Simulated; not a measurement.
# Cu4RhAs2, a composed functional: a self-consistent calculation at fixed positions

Program: an electronic-structure code (development build), plane waves with its own PAW datasets. The cell is a known structure type with other elements put in, at an estimated volume. It was generated, and needn't be a real material.

## Input

Lengths are in Å, energies in eV and positions fractional. Keys for the starting density, mixing and convergence are left out.

```yaml
crystal:
  lattice:
    - [1.955035, 3.386219, 0.0]
    - [-1.955035, 3.386219, 0.0]
    - [0.0, -2.257479, 7.534163]
  atoms:
    - { symbol: Cu, position: [0.1438, 0.1438, 0.4314] }
    - { symbol: Cu, position: [0.8562, 0.8562, 0.5686] }
    - { symbol: Cu, position: [0.4423, 0.4423, 0.3269] }
    - { symbol: Cu, position: [0.5577, 0.5577, 0.6731] }
    - { symbol: Rh, position: [0.0, 0.0, 0.0] }
    - { symbol: As, position: [0.2436, 0.2436, 0.7308] }
    - { symbol: As, position: [0.7564, 0.7564, 0.2692] }
kpoints:
  mp_grid: { grid: [5, 5, 3], shift: [0.5, 0.5, 0.5] }
magnetization:
  spin_polarized: false
scf:
  occupations: { method: gaussian, width: 0.0422 }
  lower_state_search: "off"
hamiltonian:
  pseudopotentials: { kind: paw }
  xc: { exchange: { slater: 0.33, rpbe: 0.67 }, correlation: vwn5 }
basis:
  ecutwfc: 420
```

## Result

- Free energy: -42622.3998 eV per cell, -6088.9143 eV per atom (its zero depends on the PAW datasets)
- Energy extrapolated to zero smearing: -42622.3970 eV per cell
- Valence electrons: 123
- k-points at the start of the run: 24
- Spin: not polarised

Electrons near each atom are the smooth valence density's integral over a sphere (radii in Å: Cu 1.40, Rh 1.40, As 1.40). The spheres may overlap, only waves up to 11 Å⁻¹ are summed, and the values aren't ionic charges.

| Atom | Electrons |
|---|---|
| Cu 1 | 19.19 |
| Cu 2 | 19.19 |
| Cu 3 | 19.16 |
| Cu 4 | 19.16 |
| Rh 5 | 15.76 |
| As 6 | 14.54 |
| As 7 | 14.54 |

Long-wave Fourier components of the smooth valence density, as its integral over the cell times exp(-iG·r), in electrons:

| h k l | d, Å | Re | Im |
|---|---|---|---|
| 0 0 1 | 7.534 | -37.3 | 0.00 |
| 0 0 2 | 3.767 | -6.87 | 0.00 |
| 1 0 0 | 3.349 | 2.87 | 0.00 |
| 1 1 -1 | 3.349 | 2.88 | 0.00 |
| 0 1 0 | 3.349 | 2.87 | 0.00 |
| 1 0 -1 | 3.244 | 5.86 | 0.00 |
| 1 1 0 | 3.244 | 5.85 | 0.00 |
| 0 1 -1 | 3.244 | 5.86 | 0.00 |
| 1 0 1 | 2.905 | 7.77 | 0.00 |
| 1 1 -2 | 2.905 | 7.79 | 0.00 |
| 0 1 1 | 2.905 | 7.77 | 0.00 |
| 1 0 -2 | 2.710 | 14.9 | 0.00 |
| 1 1 1 | 2.710 | 14.9 | 0.00 |
| 0 1 -2 | 2.710 | 14.9 | 0.00 |

This state isn't known to be the ground state.
